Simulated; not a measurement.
# Sn2LiRu, r2SCAN with spin-orbit coupling: a self-consistent calculation at fixed positions

Program: an electronic-structure code (development build), plane waves with its own PAW datasets. The cell is a known structure type with other elements put in, then strained and with its atoms displaced. It was generated, and needn't be a real material.

## Input

Lengths are in Å, energies in eV and positions fractional. Keys for the starting density, mixing and convergence are left out.

```yaml
crystal:
  lattice:
    - [0.006784, 3.201564, 3.228995]
    - [3.259382, 0.003604, 3.232175]
    - [3.234851, 3.180212, 0.028135]
  atoms:
    - { symbol: Sn, position: [0.273765, 0.244243, 0.199783] }
    - { symbol: Sn, position: [0.784964, 0.745318, 0.701709] }
    - { symbol: Li, position: [0.030405, 0.034259, 0.940229] }
    - { symbol: Ru, position: [0.512823, 0.49317, 0.518073], spin: 2, spin_axis: [0.71309, 0.70105, 0.0062] }
kpoints:
  mp_grid: { grid: [5, 5, 5], shift: [0.5, 0.5, 0.0] }
magnetization:
  noncollinear: true
  spin_orbit: true
scf:
  occupations: { method: fermi_dirac }
hamiltonian:
  pseudopotentials: { kind: paw_fr }
  xc: r2scan
basis:
  ecutwfc: 500
```

## Result

- Free energy: -18146.6148 eV per cell, -4536.6537 eV per atom (its zero depends on the PAW datasets)
- Energy extrapolated to zero smearing: -18146.5867 eV per cell
- Valence electrons: 47
- k-points at the start of the run: 125
- Spin: spinor wavefunctions, with every site's spin moment under 0.01 μB

Electrons near each atom are the smooth valence density's integral over a sphere (radii in Å: Sn 1.40, Li 1.40, Ru 1.40). The spheres may overlap, only waves up to 11 Å⁻¹ are summed, and the values aren't ionic charges.

| Atom | Electrons |
|---|---|
| Sn 1 | 12.45 |
| Sn 2 | 12.42 |
| Li 3 | 2.97 |
| Ru 4 | 15.35 |

Long-wave Fourier components of the smooth valence density, as its integral over the cell times exp(-iG·r), in electrons:

| h k l | d, Å | Re | Im |
|---|---|---|---|
| 1 1 1 | 3.728 | -10.2 | 1.57 |
| 0 1 0 | 3.723 | -9.44 | -0.96 |
| 1 0 0 | 3.718 | -8.79 | 0.39 |
| 0 0 1 | 3.685 | -9.36 | 2.17 |
| 0 1 1 | 3.244 | -4.09 | -6.30 |
| 1 1 0 | 3.216 | -4.98 | 1.45 |
| 1 0 1 | 3.189 | -5.07 | -3.78 |
| 1 2 1 | 2.295 | 20.7 | 1.18 |
| 1 -1 0 | 2.280 | 20.5 | -3.46 |
| 2 1 1 | 2.273 | 20.5 | -2.28 |
| 1 0 -1 | 2.273 | 19.1 | -6.40 |
| 1 1 2 | 2.268 | 19.1 | 4.20 |
| 0 1 -1 | 2.256 | 19.8 | -3.11 |
| 0 2 1 | 1.958 | -4.18 | 0.09 |

This state isn't known to be the ground state.
